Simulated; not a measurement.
# SrAs2Cu4, RPBE: a self-consistent calculation at fixed positions

Program: an electronic-structure code (development build), plane waves with its own PAW datasets. The cell is strained, with displaced atoms. It was generated, and needn't be a real material.

## Input

Lengths are in Å, energies in eV and positions fractional. Keys for the starting density, mixing and convergence are left out.

```yaml
crystal:
  lattice:
    - [2.141457, 3.58812, -0.047356]
    - [-2.083221, 3.554497, -0.041236]
    - [-0.030795, -2.476005, 7.782354]
  atoms:
    - { symbol: Sr, position: [0.002614, 0.029237, 0.006435] }
    - { symbol: As, position: [0.232614, 0.255682, 0.746311] }
    - { symbol: As, position: [0.761559, 0.752404, 0.278328] }
    - { symbol: Cu, position: [0.152546, 0.163343, 0.438944] }
    - { symbol: Cu, position: [0.847291, 0.882541, 0.580002] }
    - { symbol: Cu, position: [0.440683, 0.447541, 0.306054] }
    - { symbol: Cu, position: [0.586502, 0.559304, 0.68654] }
kpoints:
  mp_grid: { grid: [5, 5, 3], shift: [0.5, 0.0, 0.0] }
magnetization:
  spin_polarized: false
scf:
  occupations: { method: fermi_dirac }
  lower_state_search: "off"
hamiltonian:
  pseudopotentials: { kind: paw }
  xc: rpbe
basis:
  ecutwfc: 420
```

## Result

- Free energy: -39798.4528 eV per cell, -5685.4933 eV per atom (its zero depends on the PAW datasets)
- Energy extrapolated to zero smearing: -39798.4303 eV per cell
- Valence electrons: 116
- k-points at the start of the run: 38
- Spin: not polarised

Electrons near each atom are the smooth valence density's integral over a sphere (radii in Å: Sr 1.40, As 1.40, Cu 1.40). The spheres may overlap, only waves up to 11 Å⁻¹ are summed, and the values aren't ionic charges.

| Atom | Electrons |
|---|---|
| Sr 1 | 8.08 |
| As 2 | 14.36 |
| As 3 | 14.38 |
| Cu 4 | 18.73 |
| Cu 5 | 18.79 |
| Cu 6 | 18.78 |
| Cu 7 | 18.75 |

Long-wave Fourier components of the smooth valence density, as its integral over the cell times exp(-iG·r), in electrons:

| h k l | d, Å | Re | Im |
|---|---|---|---|
| 0 0 1 | 7.751 | -40.2 | 1.51 |
| 0 0 2 | 3.876 | -19.9 | -0.47 |
| 1 0 0 | 3.609 | -2.35 | 2.36 |
| 0 1 0 | 3.562 | -4.46 | -3.24 |
| 1 1 -1 | 3.542 | -2.40 | 1.19 |
| 1 0 -1 | 3.507 | 1.10 | -4.81 |
| 0 1 -1 | 3.458 | -3.46 | -2.20 |
| 1 1 0 | 3.389 | -3.54 | -1.98 |
| 1 0 1 | 3.078 | -3.21 | 0.19 |
| 1 1 -2 | 3.076 | -2.43 | 3.16 |
| 0 1 1 | 3.053 | -0.53 | 2.25 |
| 1 0 -2 | 2.898 | 8.83 | -1.63 |
| 0 1 -2 | 2.866 | 15.6 | -0.68 |
| 1 1 1 | 2.799 | 14.6 | -1.31 |

This state isn't known to be the ground state.
